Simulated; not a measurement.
# Ba2Zn2F8, PBE: a self-consistent calculation at fixed positions

Program: an electronic-structure code (development build), plane waves with its own PAW datasets. The cell is a crystal's, with a point defect. It was generated, and needn't be a real material.

## Input

Lengths are in Å, energies in eV and positions fractional. Keys for the starting density, mixing and convergence are left out.

```yaml
crystal:
  lattice:
    - [4.146428, -0.023686, 0.076436]
    - [2.114229, -7.331994, -0.016829]
    - [-0.106444, -0.04427, -5.864724]
  atoms:
    - { symbol: Ba, position: [0.846225, 0.293561, 0.541887] }
    - { symbol: Ba, position: [0.142742, 0.700964, 0.04531] }
    - { symbol: Zn, position: [0.412509, 0.168586, 0.999805] }
    - { symbol: F, position: [0.575705, 0.828665, 0.503763] }
    - { symbol: Zn, position: [0.302813, 0.395068, 0.80364] }
    - { symbol: F, position: [0.688946, 0.607391, 0.301899] }
    - { symbol: F, position: [0.346484, 0.330823, 0.2649] }
    - { symbol: F, position: [0.675413, 0.664979, 0.760694] }
    - { symbol: F, position: [0.470606, 0.065275, 0.675921] }
    - { symbol: F, position: [0.535869, 0.936832, 0.173958] }
    - { symbol: F, position: [0.915071, 0.157371, 0.98209] }
    - { symbol: F, position: [0.078806, 0.852167, 0.487312] }
kpoints:
  mp_grid: { grid: [5, 3, 3], shift: [0.5, 0.0, 0.5] }
magnetization:
  spin_polarized: false
scf:
  occupations: { method: fermi_dirac }
  lower_state_search: "off"
hamiltonian:
  pseudopotentials: { kind: paw }
  xc: pbe
basis:
  ecutwfc: 420
```

## Result

- Free energy: -25003.0302 eV per cell, -2083.5858 eV per atom (its zero depends on the PAW datasets)
- Energy extrapolated to zero smearing: -25002.9216 eV per cell
- Valence electrons: 100
- k-points at the start of the run: 23
- Spin: not polarised

Electrons near each atom are the smooth valence density's integral over a sphere (radii in Å: Ba 1.40, Zn 1.40, F 0.96). The spheres may overlap, only waves up to 11 Å⁻¹ are summed, and the values aren't ionic charges.

| Atom | Electrons |
|---|---|
| Ba 1 | 7.43 |
| Ba 2 | 7.37 |
| Zn 3 | 11.98 |
| F 4 | 6.39 |
| Zn 5 | 11.61 |
| F 6 | 6.66 |
| F 7 | 6.71 |
| F 8 | 6.62 |
| F 9 | 6.64 |
| F 10 | 6.67 |
| F 11 | 6.70 |
| F 12 | 6.51 |

Long-wave Fourier components of the smooth valence density, as its integral over the cell times exp(-iG·r), in electrons:

| h k l | d, Å | Re | Im |
|---|---|---|---|
| 0 1 0 | 7.319 | 3.48 | -6.62 |
| 0 0 1 | 5.861 | 5.28 | 4.03 |
| 0 1 1 | 4.610 | 7.61 | -16.3 |
| 0 1 -1 | 4.541 | -6.58 | -11.1 |
| 1 1 0 | 4.000 | -18.9 | 5.25 |
| 1 0 0 | 3.975 | -20.3 | -4.41 |
| 0 2 0 | 3.660 | -14.0 | -0.19 |
| 1 1 -1 | 3.353 | -1.08 | 13.2 |
| 1 0 -1 | 3.352 | -5.57 | -10.4 |
| 1 1 1 | 3.257 | -6.86 | 9.73 |
| 1 0 1 | 3.231 | 0.29 | -10.3 |
| 1 2 0 | 3.177 | 9.27 | 0.96 |
| 1 -1 0 | 3.140 | 8.51 | -2.10 |
| 0 2 1 | 3.126 | 2.11 | -18.1 |

This state isn't known to be the ground state.
